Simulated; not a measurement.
# O2Pr2I2, r2SCAN: a self-consistent calculation at fixed positions

Program: an electronic-structure code (development build), plane waves with its own PAW datasets. The cell is a known structure type with other elements put in, at an estimated volume. It was generated, and needn't be a real material.

## Input

Lengths are in Å, energies in eV and positions fractional. Keys for the starting density, mixing and convergence are left out.

```yaml
crystal:
  lattice:
    - [4.24717023, 0.0, 0.0]
    - [0.0, 4.24717023, 0.0]
    - [0.0, 0.0, 9.63817243]
  atoms:
    - { symbol: O, position: [0.0, 0.0, 0.0] }
    - { symbol: O, position: [0.5, 0.5, 0.0] }
    - { symbol: Pr, position: [0.0, 0.5, 0.1311] }
    - { symbol: Pr, position: [0.5, 0.0, 0.8689] }
    - { symbol: I, position: [0.0, 0.5, 0.6699] }
    - { symbol: I, position: [0.5, 0.0, 0.3301] }
kpoints:
  mp_grid: { grid: [4, 4, 2], shift: [0.5, 0.5, 0.0] }
magnetization:
  spin_polarized: false
scf:
  occupations: { method: methfessel_paxton, width: 0.0134 }
hamiltonian:
  pseudopotentials: { kind: paw }
  xc: r2scan
basis:
  ecutwfc: 500
```

## Result

- Free energy: -30099.0905 eV per cell, -5016.5151 eV per atom (its zero depends on the PAW datasets)
- Energy extrapolated to zero smearing: -30099.0907 eV per cell
- Valence electrons: 72
- k-points at the start of the run: 16 (the crystal's symmetry wasn't imposed)
- Spin: not polarised

Electrons near each atom are the smooth valence density's integral over a sphere (radii in Å: O 0.95, Pr 1.40, I 1.40). The spheres may overlap, only waves up to 11 Å⁻¹ are summed, and the values aren't ionic charges.

| Atom | Electrons |
|---|---|
| O 1 | 5.64 |
| O 2 | 5.64 |
| Pr 3 | 10.26 |
| Pr 4 | 10.26 |
| I 5 | 15.10 |
| I 6 | 15.10 |

Long-wave Fourier components of the smooth valence density, as its integral over the cell times exp(-iG·r), in electrons:

| h k l | d, Å | Re | Im |
|---|---|---|---|
| 0 0 1 | 9.638 | 12.2 | 0.00 |
| 0 0 2 | 4.819 | -4.76 | 0.00 |
| 0 1 1 | 3.887 | 0.00 | -10.6 |
| 0 1 -1 | 3.887 | 0.00 | 10.6 |
| 1 0 1 | 3.887 | 0.00 | 10.6 |
| 1 0 -1 | 3.887 | 0.00 | -10.6 |
| 0 0 3 | 3.213 | 21.2 | 0.00 |
| 0 1 2 | 3.186 | 0.00 | 30.0 |
| 0 1 -2 | 3.186 | 0.00 | -30.0 |
| 1 0 2 | 3.186 | 0.00 | -30.0 |
| 1 0 -2 | 3.186 | 0.00 | 30.0 |
| 1 1 0 | 3.003 | -22.2 | 0.00 |
| 1 -1 0 | 3.003 | -22.2 | 0.02 |
| 1 1 1 | 2.867 | 11.0 | 0.00 |

This state isn't known to be the ground state.
